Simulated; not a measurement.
# BiP, r2SCAN: a self-consistent calculation at fixed positions

Program: an electronic-structure code (development build), plane waves with its own PAW datasets. The system is an isolated atom, molecule or cluster in a periodic box.

## Input

Lengths are in Å, energies in eV and positions fractional. Keys for the starting density, mixing and convergence are left out.

```yaml
crystal:
  lattice:
    - [10.728661, 0.0, 0.0]
    - [0.0, 12.670739, 0.0]
    - [0.0, 0.0, 12.2947]
  atoms:
    - { symbol: Bi, position: [0.478477755, 0.577823489, 0.432540971], spin: 2.0 }
    - { symbol: P, position: [0.521522245, 0.422176511, 0.567459029] }
kpoints:
  mp_grid: { grid: [1, 1, 1], shift: [0.0, 0.0, 0.0] }
magnetization:
  spin_polarized: true
scf:
  occupations: { method: gaussian, width: 0.0394 }
hamiltonian:
  pseudopotentials: { kind: paw }
  xc: r2scan
basis:
  ecutwfc: 500
```

## Result

- Free energy: -13166.9651 eV per cell, -6583.4826 eV per atom (its zero depends on the PAW datasets)
- Energy extrapolated to zero smearing: -13166.9651 eV per cell
- Valence electrons: 20
- k-points at the start of the run: 1
- Spin: collinear
- Total spin moment of the cell: about 0.0 μB

Electrons near each atom are the smooth valence density's integral over a sphere (radii in Å: Bi 1.40, P 1.39). The spheres may overlap, only waves up to 11 Å⁻¹ are summed, and the values aren't ionic charges. The spin moments are the program's own, from other spheres that don't overlap.

| Atom | Electrons | Spin moment, μB |
|---|---|---|
| Bi 1 | 12.71 | 0.38 |
| P 2 | 3.94 | -0.83 |

Long-wave Fourier components of the smooth valence density, as its integral over the cell times exp(-iG·r), in electrons:

| h k l | d, Å | Re | Im |
|---|---|---|---|
| 0 1 0 | 12.671 | -16.9 | 4.41 |
| 0 0 1 | 12.295 | -17.3 | -3.85 |
| 1 0 0 | 10.729 | -18.5 | -1.25 |
| 0 1 1 | 8.824 | 18.1 | -0.59 |
| 0 1 -1 | 8.824 | 11.2 | -7.19 |
| 1 1 0 | 8.188 | 16.8 | -3.12 |
| 1 -1 0 | 8.188 | 14.5 | 5.26 |
| 1 0 1 | 8.084 | 15.1 | 4.77 |
| 1 0 -1 | 8.084 | 17.1 | -2.56 |
| 1 1 1 | 6.815 | -17.0 | -0.61 |
| 1 1 -1 | 6.815 | -12.2 | 6.13 |
| 1 -1 1 | 6.815 | -8.56 | -7.57 |
| 1 -1 -1 | 6.815 | -16.7 | -1.74 |
| 0 2 0 | 6.335 | 9.33 | -7.14 |

This state isn't known to be the ground state.
